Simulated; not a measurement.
# Si4Cs4Co2, PBE: a self-consistent calculation at fixed positions

Program: an electronic-structure code (development build), plane waves with its own PAW datasets. The cell is a known structure type with other elements put in, at an estimated volume. It was generated, and needn't be a real material.

## Input

Lengths are in Å, energies in eV and positions fractional. Keys for the starting density, mixing and convergence are left out.

```yaml
crystal:
  lattice:
    - [0.0, 4.569161, 0.0]
    - [5.797082, -2.284581, 0.0]
    - [-0.416845, 2.284581, -9.666378]
  atoms:
    - { symbol: Si, position: [0.3495, 0.2641, 0.5651] }
    - { symbol: Si, position: [0.6505, 0.7359, 0.4349] }
    - { symbol: Cs, position: [0.18848, 0.27187, 0.89491] }
    - { symbol: Cs, position: [0.81152, 0.72813, 0.10509] }
    - { symbol: Cs, position: [0.99928, 0.67198, 0.67342] }
    - { symbol: Cs, position: [0.00072, 0.32802, 0.32658] }
    - { symbol: Co, position: [0.2726, 0.9222, 0.377] }
    - { symbol: Co, position: [0.7274, 0.0778, 0.623] }
    - { symbol: Si, position: [0.497, 0.8693, 0.8753] }
    - { symbol: Si, position: [0.503, 0.1307, 0.1247] }
kpoints:
  mp_grid: { grid: [4, 3, 2], shift: [0.5, 0.0, 0.0] }
magnetization:
  spin_polarized: false
scf:
  occupations: { method: fermi_dirac }
  lower_state_search: "off"
hamiltonian:
  pseudopotentials: { kind: paw }
  xc: pbe
basis:
  ecutwfc: 420
```

## Result

- Free energy: -35470.6607 eV per cell, -3547.0661 eV per atom (its zero depends on the PAW datasets)
- Energy extrapolated to zero smearing: -35470.4785 eV per cell
- Valence electrons: 86
- k-points at the start of the run: 12
- Spin: not polarised

Electrons near each atom are the smooth valence density's integral over a sphere (radii in Å: Si 1.40, Cs 1.40, Co 1.39). The spheres may overlap, only waves up to 11 Å⁻¹ are summed, and the values aren't ionic charges.

| Atom | Electrons |
|---|---|
| Si 1 | 3.08 |
| Si 2 | 3.08 |
| Cs 3 | 6.75 |
| Cs 4 | 6.75 |
| Cs 5 | 6.76 |
| Cs 6 | 6.76 |
| Co 7 | 16.29 |
| Co 8 | 16.29 |
| Si 9 | 3.05 |
| Si 10 | 3.05 |

Long-wave Fourier components of the smooth valence density, as its integral over the cell times exp(-iG·r), in electrons:

| h k l | d, Å | Re | Im |
|---|---|---|---|
| 0 0 1 | 9.666 | -19.9 | 0.00 |
| 0 1 0 | 5.792 | 23.2 | 0.00 |
| 0 1 -1 | 5.065 | -22.1 | 0.00 |
| 0 1 1 | 4.876 | -7.64 | 0.00 |
| 0 0 2 | 4.833 | 0.44 | 0.00 |
| 1 0 0 | 4.165 | 2.72 | 0.00 |
| 1 -1 1 | 4.165 | 2.72 | 0.00 |
| 1 -1 0 | 4.138 | -12.5 | 0.00 |
| 1 0 1 | 4.138 | -12.5 | 0.00 |
| 0 1 -2 | 3.792 | 6.20 | 0.00 |
| 0 1 2 | 3.635 | -1.63 | 0.00 |
| 1 0 -1 | 3.574 | 14.0 | 0.00 |
| 1 -1 2 | 3.574 | 14.0 | 0.00 |
| 1 0 2 | 3.523 | 27.1 | 0.00 |

This state isn't known to be the ground state.
